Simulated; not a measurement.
# N2Li6, PBE: a self-consistent calculation at fixed positions

Program: an electronic-structure code (development build), plane waves with its own PAW datasets. The cell is disordered. It was generated, and needn't be a real material.

## Input

Lengths are in Å, energies in eV and positions fractional. Keys for the starting density, mixing and convergence are left out.

```yaml
crystal:
  lattice:
    - [4.515957, -0.517765, 0.422186]
    - [-0.407499, 5.384877, 0.599564]
    - [1.067923, -0.134039, 3.97381]
  atoms:
    - { symbol: "N", position: [0.920079, 0.810245, 0.714287] }
    - { symbol: "N", position: [0.886341, 0.9024, 0.122319] }
    - { symbol: Li, position: [0.351696, 0.843379, 0.982037] }
    - { symbol: Li, position: [0.903399, 0.189335, 0.754159] }
    - { symbol: Li, position: [0.518393, 0.075474, 0.400989] }
    - { symbol: Li, position: [0.273574, 0.596264, 0.529963] }
    - { symbol: Li, position: [0.230615, 0.289239, 0.111841] }
    - { symbol: Li, position: [0.796595, 0.510051, 0.165898] }
kpoints:
  mp_grid: { grid: [4, 4, 5], shift: [0.0, 0.5, 0.5] }
magnetization:
  spin_polarized: false
scf:
  occupations: { method: gaussian, width: 0.0275 }
  lower_state_search: "off"
hamiltonian:
  pseudopotentials: { kind: paw }
  xc: pbe
basis:
  ecutwfc: 420
```

## Result

- Free energy: -1992.9834 eV per cell, -249.1229 eV per atom (its zero depends on the PAW datasets)
- Energy extrapolated to zero smearing: -1992.9826 eV per cell
- Valence electrons: 28
- k-points at the start of the run: 40
- Spin: not polarised

Electrons near each atom are the smooth valence density's integral over a sphere (radii in Å: N 1.02, Li 1.40). The spheres may overlap, only waves up to 11 Å⁻¹ are summed, and the values aren't ionic charges.

| Atom | Electrons |
|---|---|
| N 1 | 4.53 |
| N 2 | 4.60 |
| Li 3 | 2.83 |
| Li 4 | 3.09 |
| Li 5 | 2.91 |
| Li 6 | 2.89 |
| Li 7 | 2.81 |
| Li 8 | 2.97 |

Long-wave Fourier components of the smooth valence density, as the integral over the cell of the density times exp(-iG·r), in electrons:

| h k l | d, Å | Re | Im |
|---|---|---|---|
| 0 1 0 | 5.306 | 4.65 | 4.52 |
| 1 0 0 | 4.183 | 5.74 | 2.27 |
| 0 0 1 | 3.826 | 2.90 | -0.64 |
| 1 -1 0 | 3.680 | 3.10 | -0.15 |
| 1 0 1 | 3.540 | 2.46 | 4.30 |
| 0 1 1 | 3.308 | -0.30 | 1.14 |
| 1 -1 1 | 3.030 | 1.98 | -0.92 |
| 1 1 0 | 2.994 | -0.13 | 4.76 |
| 0 1 -1 | 2.933 | 3.45 | -0.15 |
| 1 1 1 | 2.866 | -0.96 | 0.38 |
| 0 2 0 | 2.653 | -1.24 | 2.83 |
| 1 -2 0 | 2.488 | -1.36 | -1.10 |
| 1 0 -1 | 2.417 | 2.00 | -1.77 |
| 1 -1 -1 | 2.388 | 4.00 | -0.25 |

This state isn't known to be the ground state.
